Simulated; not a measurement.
# Pt5Zn2, a composed functional: a self-consistent calculation at fixed positions

Program: an electronic-structure code (development build), plane waves with its own PAW datasets. The cell is a crystal's, with a point defect. It was generated, and needn't be a real material.

## Input

Lengths are in Å, energies in eV and positions fractional. Keys for the starting density, mixing and convergence are left out.

```yaml
crystal:
  lattice:
    - [3.878058, 0.117838, -3.890166]
    - [-0.036984, 3.937705, -0.154822]
    - [4.022039, -0.191806, 4.034148]
  atoms:
    - { symbol: Pt, position: [0.279197, 0.48323, 0.729661] }
    - { symbol: Pt, position: [0.007763, 0.019487, 0.502567] }
    - { symbol: Pt, position: [0.50323, 0.961314, 0.032265] }
    - { symbol: Pt, position: [0.245587, 0.499882, 0.250432] }
    - { symbol: Pt, position: [0.771828, 0.547829, 0.776205] }
    - { symbol: Zn, position: [0.013267, 0.033813, 0.001936] }
    - { symbol: Zn, position: [0.495611, 0.010665, 0.503704] }
kpoints:
  mp_grid: { grid: [4, 5, 3], shift: [0.0, 0.0, 0.0] }
magnetization:
  spin_polarized: false
scf:
  occupations: { method: fermi_dirac }
  lower_state_search: "off"
hamiltonian:
  pseudopotentials: { kind: paw }
  xc: { exchange: r2scan, correlation: pbe }
basis:
  ecutwfc: 500
```

## Result

- Free energy: -69325.2388 eV per cell, -9903.6055 eV per atom (its zero depends on the PAW datasets)
- Energy extrapolated to zero smearing: -69325.1511 eV per cell
- Valence electrons: 114
- k-points at the start of the run: 31
- Spin: not polarised

Electrons near each atom are the smooth valence density's integral over a sphere (radii in Å: Pt 1.40, Zn 1.40). The spheres may overlap, only waves up to 11 Å⁻¹ are summed, and the values aren't ionic charges.

| Atom | Electrons |
|---|---|
| Pt 1 | 17.03 |
| Pt 2 | 16.93 |
| Pt 3 | 16.97 |
| Pt 4 | 16.97 |
| Pt 5 | 16.97 |
| Zn 6 | 11.26 |
| Zn 7 | 11.31 |

Long-wave Fourier components of the smooth valence density, as its integral over the cell times exp(-iG·r), in electrons:

| h k l | d, Å | Re | Im |
|---|---|---|---|
| 0 0 1 | 5.687 | 0.20 | 12.3 |
| 1 0 0 | 5.489 | -0.33 | -16.8 |
| 1 0 -1 | 3.951 | 6.57 | 2.67 |
| 1 0 1 | 3.948 | -19.9 | 5.83 |
| 0 1 0 | 3.928 | 5.68 | 1.43 |
| 0 1 -1 | 3.340 | 0.67 | 16.7 |
| 1 1 0 | 3.261 | -4.68 | 5.85 |
| 0 1 1 | 3.134 | -2.52 | -8.78 |
| 1 -1 0 | 3.132 | 5.12 | 14.9 |
| 1 1 -1 | 2.901 | -14.1 | -4.81 |
| 0 0 2 | 2.843 | 5.98 | -4.22 |
| 1 -1 1 | 2.808 | 7.16 | 7.43 |
| 1 1 1 | 2.762 | 3.95 | -7.19 |
| 2 0 0 | 2.745 | 6.86 | 3.50 |

This state isn't known to be the ground state.
